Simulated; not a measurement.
# Se2Sr3O8, PBE: a self-consistent calculation at fixed positions

Program: an electronic-structure code (development build), plane waves with its own PAW datasets. The cell is a known structure type with other elements put in, at an estimated volume. It was generated, and needn't be a real material.

## Input

Lengths are in Å, energies in eV and positions fractional. Keys for the starting density, mixing and convergence are left out.

```yaml
crystal:
  lattice:
    - [5.624799, 0.0, 0.0]
    - [-2.812399, 4.871225, 0.0]
    - [-2.812399, 1.623742, 6.882163]
  atoms:
    - { symbol: Se, position: [0.4065, 0.5935, 0.2195] }
    - { symbol: Se, position: [0.5935, 0.4065, 0.7805] }
    - { symbol: Sr, position: [0.0, 0.0, 0.0] }
    - { symbol: Sr, position: [0.20653, 0.79347, 0.61959] }
    - { symbol: Sr, position: [0.79347, 0.20653, 0.38041] }
    - { symbol: O, position: [0.3296, 0.6704, 0.9888] }
    - { symbol: O, position: [0.6704, 0.3296, 0.0112] }
    - { symbol: O, position: [0.2766, 0.7234, 0.2987] }
    - { symbol: O, position: [0.2766, 0.2545, 0.2987] }
    - { symbol: O, position: [0.7455, 0.7234, 0.2987] }
    - { symbol: O, position: [0.7234, 0.2766, 0.7013] }
    - { symbol: O, position: [0.2545, 0.2766, 0.7013] }
    - { symbol: O, position: [0.7234, 0.7455, 0.7013] }
kpoints:
  mp_grid: { grid: [4, 4, 3], shift: [0.5, 0.5, 0.0] }
magnetization:
  spin_polarized: false
scf:
  occupations: { method: fermi_dirac, width: 0.106 }
  lower_state_search: "off"
hamiltonian:
  pseudopotentials: { kind: paw }
  xc: pbe
basis:
  ecutwfc: 420
```

## Result

- Free energy: -26108.1297 eV per cell, -2008.3177 eV per atom (its zero depends on the PAW datasets)
- Energy extrapolated to zero smearing: -26108.0424 eV per cell
- Valence electrons: 110
- k-points at the start of the run: 16
- Spin: not polarised

Electrons near each atom are the smooth valence density's integral over a sphere (radii in Å: Se 1.40, Sr 1.40, O 0.95). The spheres may overlap, only waves up to 11 Å⁻¹ are summed, and the values aren't ionic charges.

| Atom | Electrons |
|---|---|
| Se 1 | 19.10 |
| Se 2 | 19.10 |
| Sr 3 | 7.97 |
| Sr 4 | 8.02 |
| Sr 5 | 8.02 |
| O 6 | 5.89 |
| O 7 | 5.89 |
| O 8 | 5.87 |
| O 9 | 5.87 |
| O 10 | 5.87 |
| O 11 | 5.87 |
| O 12 | 5.87 |
| O 13 | 5.87 |

Long-wave Fourier components of the smooth valence density, as its integral over the cell times exp(-iG·r), in electrons:

| h k l | d, Å | Re | Im |
|---|---|---|---|
| 0 0 1 | 6.882 | 2.77 | 0.00 |
| 0 1 0 | 4.741 | -20.3 | 0.00 |
| 1 0 0 | 4.741 | -20.3 | 0.00 |
| 1 -1 -1 | 4.741 | -20.3 | 0.00 |
| 1 -1 0 | 4.405 | 10.4 | 0.00 |
| 0 1 1 | 4.405 | 10.4 | 0.00 |
| 1 0 -1 | 4.405 | 10.4 | 0.00 |
| 1 -1 -2 | 3.543 | -17.9 | 0.00 |
| 0 1 -1 | 3.543 | -17.9 | 0.00 |
| 1 0 1 | 3.543 | -17.9 | 0.00 |
| 0 0 2 | 3.441 | -29.3 | 0.00 |
| 1 0 -2 | 3.150 | 27.7 | 0.00 |
| 0 1 2 | 3.150 | 27.7 | 0.00 |
| 1 -1 1 | 3.150 | 27.7 | 0.00 |

This state isn't known to be the ground state.
